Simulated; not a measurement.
# Cl3PbCs, PBE: a self-consistent calculation at fixed positions

Program: an electronic-structure code (development build), plane waves with its own PAW datasets. The cell is a known structure type with other elements put in, then strained and with its atoms displaced. It was generated, and needn't be a real material.

## Input

Lengths are in Å, energies in eV and positions fractional. Keys for the starting density, mixing and convergence are left out.

```yaml
crystal:
  lattice:
    - [5.818072, -0.044337, -0.013399]
    - [-0.044337, 5.826049, 0.00803]
    - [-0.013399, 0.00803, 5.848261]
  atoms:
    - { symbol: Cl, position: [0.986424, 0.521132, 0.465201] }
    - { symbol: Cl, position: [0.484101, 0.008481, 0.483726] }
    - { symbol: Cl, position: [0.527704, 0.478556, 0.033398] }
    - { symbol: Pb, position: [0.489966, 0.494124, 0.456109] }
    - { symbol: Cs, position: [0.021795, 0.96586, 0.976176] }
kpoints:
  mp_grid: { grid: [3, 3, 3], shift: [0.5, 0.0, 0.0] }
magnetization:
  spin_polarized: false
scf:
  occupations: { method: fermi_dirac }
  lower_state_search: "off"
hamiltonian:
  pseudopotentials: { kind: paw }
  xc: pbe
basis:
  ecutwfc: 420
```

## Result

- Free energy: -20823.1288 eV per cell, -4164.6258 eV per atom (its zero depends on the PAW datasets)
- Energy extrapolated to zero smearing: -20823.1288 eV per cell
- Valence electrons: 44
- k-points at the start of the run: 14
- Spin: not polarised

Electrons near each atom are the smooth valence density's integral over a sphere (radii in Å: Cl 1.28, Pb 1.40, Cs 1.40). The spheres may overlap, only waves up to 11 Å⁻¹ are summed, and the values aren't ionic charges.

| Atom | Electrons |
|---|---|
| Cl 1 | 6.19 |
| Cl 2 | 6.18 |
| Cl 3 | 6.23 |
| Pb 4 | 11.86 |
| Cs 5 | 6.66 |

Long-wave Fourier components of the smooth valence density, as its integral over the cell times exp(-iG·r), in electrons:

| h k l | d, Å | Re | Im |
|---|---|---|---|
| 0 0 1 | 5.848 | -10.6 | -5.27 |
| 0 1 0 | 5.825 | -10.9 | 0.62 |
| 1 0 0 | 5.817 | -10.8 | -0.64 |
| 1 -1 0 | 4.148 | 9.05 | -4.78 |
| 1 0 -1 | 4.134 | 9.04 | -2.88 |
| 0 1 1 | 4.133 | 8.65 | 5.20 |
| 0 1 -1 | 4.122 | 9.18 | -4.55 |
| 1 0 1 | 4.115 | 9.35 | 4.58 |
| 1 1 0 | 4.085 | 9.25 | 1.14 |
| 1 -1 -1 | 3.392 | 7.60 | 0.04 |
| 1 -1 1 | 3.375 | 6.97 | -2.45 |
| 1 1 -1 | 3.351 | 7.56 | 0.55 |
| 1 1 1 | 3.347 | 7.87 | -1.89 |
| 0 0 2 | 2.924 | 18.4 | 5.23 |

This state isn't known to be the ground state.
